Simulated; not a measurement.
# Rh2BaB2, PBE: a self-consistent calculation at fixed positions

Program: an electronic-structure code (development build), plane waves with its own PAW datasets. The cell is strained, with displaced atoms. It was generated, and needn't be a real material.

## Input

Lengths are in Å, energies in eV and positions fractional. Keys for the starting density, mixing and convergence are left out.

```yaml
crystal:
  lattice:
    - [0.004068, 3.979206, -0.032814]
    - [4.0619, 0.004068, -0.049588]
    - [2.104231, 2.038783, -5.680345]
  atoms:
    - { symbol: Rh, position: [0.797522, 0.259231, 0.505232] }
    - { symbol: Rh, position: [0.202207, 0.771792, 0.502986] }
    - { symbol: Ba, position: [0.016633, 0.982013, 0.983485] }
    - { symbol: B, position: [0.346576, 0.329279, 0.349729] }
    - { symbol: B, position: [0.709024, 0.632392, 0.628664] }
kpoints:
  mp_grid: { grid: [5, 5, 3], shift: [0.5, 0.0, 0.5] }
magnetization:
  spin_polarized: false
scf:
  occupations: { method: fermi_dirac }
  lower_state_search: "off"
hamiltonian:
  pseudopotentials: { kind: paw }
  xc: pbe
basis:
  ecutwfc: 420
```

## Result

- Free energy: -19068.2089 eV per cell, -3813.6418 eV per atom (its zero depends on the PAW datasets)
- Energy extrapolated to zero smearing: -19068.1859 eV per cell
- Valence electrons: 50
- k-points at the start of the run: 38
- Spin: not polarised

Electrons near each atom are the smooth valence density's integral over a sphere (radii in Å: Rh 1.40, Ba 1.40, B 1.15). The spheres may overlap, only waves up to 11 Å⁻¹ are summed, and the values aren't ionic charges.

| Atom | Electrons |
|---|---|
| Rh 1 | 16.70 |
| Rh 2 | 16.70 |
| Ba 3 | 7.38 |
| B 4 | 2.79 |
| B 5 | 3.24 |

Long-wave Fourier components of the smooth valence density, as its integral over the cell times exp(-iG·r), in electrons:

| h k l | d, Å | Re | Im |
|---|---|---|---|
| 0 0 1 | 5.637 | -25.6 | 1.29 |
| 0 1 1 | 3.851 | 3.13 | 1.00 |
| 0 1 0 | 3.791 | 3.70 | 0.20 |
| 1 0 1 | 3.772 | -4.36 | 0.37 |
| 1 0 0 | 3.733 | 10.7 | -0.22 |
| 1 1 1 | 2.845 | -14.0 | 2.81 |
| 1 -1 0 | 2.840 | -13.8 | -3.37 |
| 0 0 2 | 2.819 | 22.4 | -0.57 |
| 0 1 2 | 2.793 | 5.34 | 1.41 |
| 1 0 2 | 2.755 | 11.2 | -0.08 |
| 0 1 -1 | 2.725 | 4.16 | 0.19 |
| 1 0 -1 | 2.710 | -0.89 | -1.27 |
| 1 1 2 | 2.570 | 18.5 | -2.27 |
| 1 -1 -1 | 2.542 | 18.0 | 2.01 |

This state isn't known to be the ground state.
